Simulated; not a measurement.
# Ba2Ti2O6, r2SCAN: a self-consistent calculation at fixed positions

Program: an electronic-structure code (development build), plane waves with its own PAW datasets. The cell matches entry 1559963 of the Crystallography Open Database, at 1.015 times its volume per atom.

## Input

Lengths are in Å, energies in eV and positions fractional. Keys for the starting density, mixing and convergence are left out.

```yaml
crystal:
  lattice:
    - [4.0552854, 4.0552854, 0.0]
    - [4.0552854, -4.0552854, 0.0]
    - [0.0, 0.0, 4.0552854]
  atoms:
    - { symbol: Ba, position: [0.0, 0.0, 0.0] }
    - { symbol: Ba, position: [0.5, 0.5, 0.0] }
    - { symbol: Ti, position: [0.0, 0.5, 0.5], spin: 1.0 }
    - { symbol: Ti, position: [0.5, 0.0, 0.5], spin: 1.0 }
    - { symbol: O, position: [0.0, 0.5, 0.0] }
    - { symbol: O, position: [0.5, 0.0, 0.0] }
    - { symbol: O, position: [0.25, 0.75, 0.5] }
    - { symbol: O, position: [0.75, 0.25, 0.5] }
    - { symbol: O, position: [0.25, 0.25, 0.5] }
    - { symbol: O, position: [0.75, 0.75, 0.5] }
kpoints:
  mp_grid: { grid: [3, 3, 5], shift: [0.0, 0.0, 0.5] }
magnetization:
  spin_polarized: true
scf:
  occupations: { method: fermi_dirac }
hamiltonian:
  pseudopotentials: { kind: paw }
  xc: r2scan
total_charge: -2
basis:
  ecutwfc: 500
```

## Result

- Free energy: -20342.0748 eV per cell, -2034.2075 eV per atom (its zero depends on the PAW datasets)
- Energy extrapolated to zero smearing: -20342.0098 eV per cell
- Valence electrons: 82
- k-points at the start of the run: 9
- Spin: collinear
- Total spin moment of the cell: about 1.8 μB

Electrons near each atom are the smooth valence density's integral over a sphere (radii in Å: Ba 1.40, Ti 1.40, O 0.95). The spheres may overlap, only waves up to 11 Å⁻¹ are summed, and the values aren't ionic charges. The spin moments are the program's own, from other spheres that don't overlap.

| Atom | Electrons | Spin moment, μB |
|---|---|---|
| Ba 1 | 7.50 | 0.01 |
| Ba 2 | 7.50 | 0.01 |
| Ti 3 | 11.78 | 0.61 |
| Ti 4 | 11.78 | 0.61 |
| O 5 | 5.79 | -0.01 |
| O 6 | 5.79 | -0.01 |
| O 7 | 5.79 | -0.01 |
| O 8 | 5.79 | -0.01 |
| O 9 | 5.79 | -0.01 |
| O 10 | 5.79 | -0.01 |

Long-wave Fourier components of the smooth valence density, as its integral over the cell times exp(-iG·r), in electrons:

| h k l | d, Å | Re | Im |
|---|---|---|---|
| 0 0 1 | 4.055 | -17.5 | 0.00 |
| 1 1 0 | 4.055 | -17.5 | 0.00 |
| 1 -1 0 | 4.055 | -17.5 | 0.00 |
| 0 2 0 | 2.868 | 11.4 | 0.00 |
| 1 1 1 | 2.868 | 11.4 | 0.00 |
| 1 1 -1 | 2.868 | 11.4 | 0.00 |
| 1 -1 1 | 2.868 | 11.4 | 0.00 |
| 1 -1 -1 | 2.868 | 11.4 | 0.00 |
| 2 0 0 | 2.868 | 11.4 | 0.00 |
| 0 2 1 | 2.341 | 14.4 | 0.00 |
| 0 2 -1 | 2.341 | 14.4 | 0.00 |
| 2 0 1 | 2.341 | 14.4 | 0.00 |
| 2 0 -1 | 2.341 | 14.4 | 0.00 |
| 0 0 2 | 2.028 | 30.6 | 0.00 |

This state isn't known to be the ground state.
